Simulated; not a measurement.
# C10As2, r2SCAN: a self-consistent calculation at fixed positions

Program: an electronic-structure code (development build), plane waves with its own PAW datasets. The cell is a known structure type with other elements put in, at an estimated volume. It was generated, and needn't be a real material.

## Input

Lengths are in Å, energies in eV and positions fractional. Keys for the starting density, mixing and convergence are left out.

```yaml
crystal:
  lattice:
    - [2.607404, 4.516154, 0.0]
    - [-2.607404, 4.516154, 0.0]
    - [0.0, 0.0, 5.795838]
  atoms:
    - { symbol: C, position: [0.3333, 0.3334, 0.9853] }
    - { symbol: C, position: [0.6666, 0.6667, 0.4853] }
    - { symbol: C, position: [0.3333, 0.3334, 0.5147] }
    - { symbol: C, position: [0.6667, 0.6667, 0.0147] }
    - { symbol: C, position: [0.1681, 0.1681, 0.25] }
    - { symbol: C, position: [0.8319, 0.3362, 0.75] }
    - { symbol: C, position: [0.6638, 0.1681, 0.25] }
    - { symbol: C, position: [0.8319, 0.8319, 0.75] }
    - { symbol: C, position: [0.1681, 0.6638, 0.25] }
    - { symbol: C, position: [0.3362, 0.8319, 0.75] }
    - { symbol: As, position: [0.3333, 0.3334, 0.25] }
    - { symbol: As, position: [0.6666, 0.6667, 0.75] }
kpoints:
  mp_grid: { grid: [4, 4, 3], shift: [0.0, 0.0, 0.5] }
magnetization:
  spin_polarized: false
scf:
  occupations: { method: fermi_dirac, width: 0.0114 }
  lower_state_search: "off"
hamiltonian:
  pseudopotentials: { kind: paw }
  xc: r2scan
basis:
  ecutwfc: 500
```

## Result

- Free energy: -12161.0977 eV per cell, -1013.4248 eV per atom (its zero depends on the PAW datasets)
- Energy extrapolated to zero smearing: -12161.0973 eV per cell
- Valence electrons: 70
- k-points at the start of the run: 26
- Spin: not polarised

Electrons near each atom are the smooth valence density's integral over a sphere (radii in Å: C 1.06, As 1.40). The spheres may overlap, only waves up to 11 Å⁻¹ are summed, and the values aren't ionic charges.

| Atom | Electrons |
|---|---|
| C 1 | 3.94 |
| C 2 | 3.94 |
| C 3 | 3.94 |
| C 4 | 3.94 |
| C 5 | 4.10 |
| C 6 | 4.10 |
| C 7 | 4.10 |
| C 8 | 4.10 |
| C 9 | 4.10 |
| C 10 | 4.10 |
| As 11 | 19.33 |
| As 12 | 19.33 |

Long-wave Fourier components of the smooth valence density, as its integral over the cell times exp(-iG·r), in electrons:

| h k l | d, Å | Re | Im |
|---|---|---|---|
| 0 1 0 | 4.516 | -15.3 | 0.01 |
| 1 0 0 | 4.516 | -15.3 | -0.01 |
| 1 1 0 | 4.516 | -15.3 | 0.00 |
| 0 1 1 | 3.562 | -22.8 | 0.01 |
| 0 1 -1 | 3.562 | 22.8 | -0.01 |
| 1 0 1 | 3.562 | -22.8 | -0.01 |
| 1 0 -1 | 3.562 | 22.8 | 0.01 |
| 1 1 1 | 3.562 | 22.8 | 0.00 |
| 1 1 -1 | 3.562 | -22.8 | 0.00 |
| 0 0 2 | 2.898 | -24.8 | 0.00 |
| 1 -1 0 | 2.607 | 22.2 | 0.02 |
| 1 2 0 | 2.607 | 22.2 | -0.01 |
| 2 1 0 | 2.607 | 22.2 | 0.01 |
| 0 1 2 | 2.439 | 3.80 | 0.00 |

This state isn't known to be the ground state.
